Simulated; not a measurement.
# SnSe, r2SCAN: a self-consistent calculation at fixed positions

Program: an electronic-structure code (development build), plane waves with its own PAW datasets. The cell is a known structure type with other elements put in, at an estimated volume. It was generated, and needn't be a real material.

## Input

Lengths are in Å, energies in eV and positions fractional. Keys for the starting density, mixing and convergence are left out.

```yaml
crystal:
  lattice:
    - [0.0, 2.999126, 2.999126]
    - [2.999126, 0.0, 2.999126]
    - [2.999126, 2.999126, 0.0]
  atoms:
    - { symbol: Sn, position: [0.0, 0.0, 0.0] }
    - { symbol: Se, position: [0.25, 0.25, 0.25] }
kpoints:
  mp_grid: { grid: [5, 5, 5], shift: [0.0, 0.0, 0.0] }
magnetization:
  spin_polarized: false
scf:
  occupations: { method: fermi_dirac }
  lower_state_search: "off"
hamiltonian:
  pseudopotentials: { kind: paw }
  xc: r2scan
basis:
  ecutwfc: 500
```

## Result

- Free energy: -11515.9519 eV per cell, -5757.9759 eV per atom (its zero depends on the PAW datasets)
- Energy extrapolated to zero smearing: -11515.9351 eV per cell
- Valence electrons: 30
- k-points at the start of the run: 10
- Spin: not polarised

Electrons near each atom are the smooth valence density's integral over a sphere (radii in Å: Sn 1.40, Se 1.40). The spheres may overlap, only waves up to 11 Å⁻¹ are summed, and the values aren't ionic charges.

| Atom | Electrons |
|---|---|
| Sn 1 | 12.38 |
| Se 2 | 15.28 |

Long-wave Fourier components of the smooth valence density, as its integral over the cell times exp(-iG·r), in electrons:

| h k l | d, Å | Re | Im |
|---|---|---|---|
| 0 0 1 | 3.463 | 9.07 | -11.9 |
| 0 1 0 | 3.463 | 9.07 | -11.9 |
| 1 0 0 | 3.463 | 9.07 | -11.9 |
| 1 1 1 | 3.463 | 9.07 | 11.9 |
| 0 1 1 | 2.999 | -2.74 | 0.00 |
| 1 0 1 | 2.999 | -2.74 | 0.00 |
| 1 1 0 | 2.999 | -2.74 | 0.00 |
| 0 1 -1 | 2.121 | 13.9 | 0.00 |
| 1 0 -1 | 2.121 | 13.9 | 0.00 |
| 1 1 2 | 2.121 | 13.9 | 0.00 |
| 1 2 1 | 2.121 | 13.9 | 0.00 |
| 1 -1 0 | 2.121 | 13.9 | 0.00 |
| 2 1 1 | 2.121 | 13.9 | 0.00 |
| 0 1 2 | 1.808 | 4.51 | 6.97 |

This state isn't known to be the ground state.
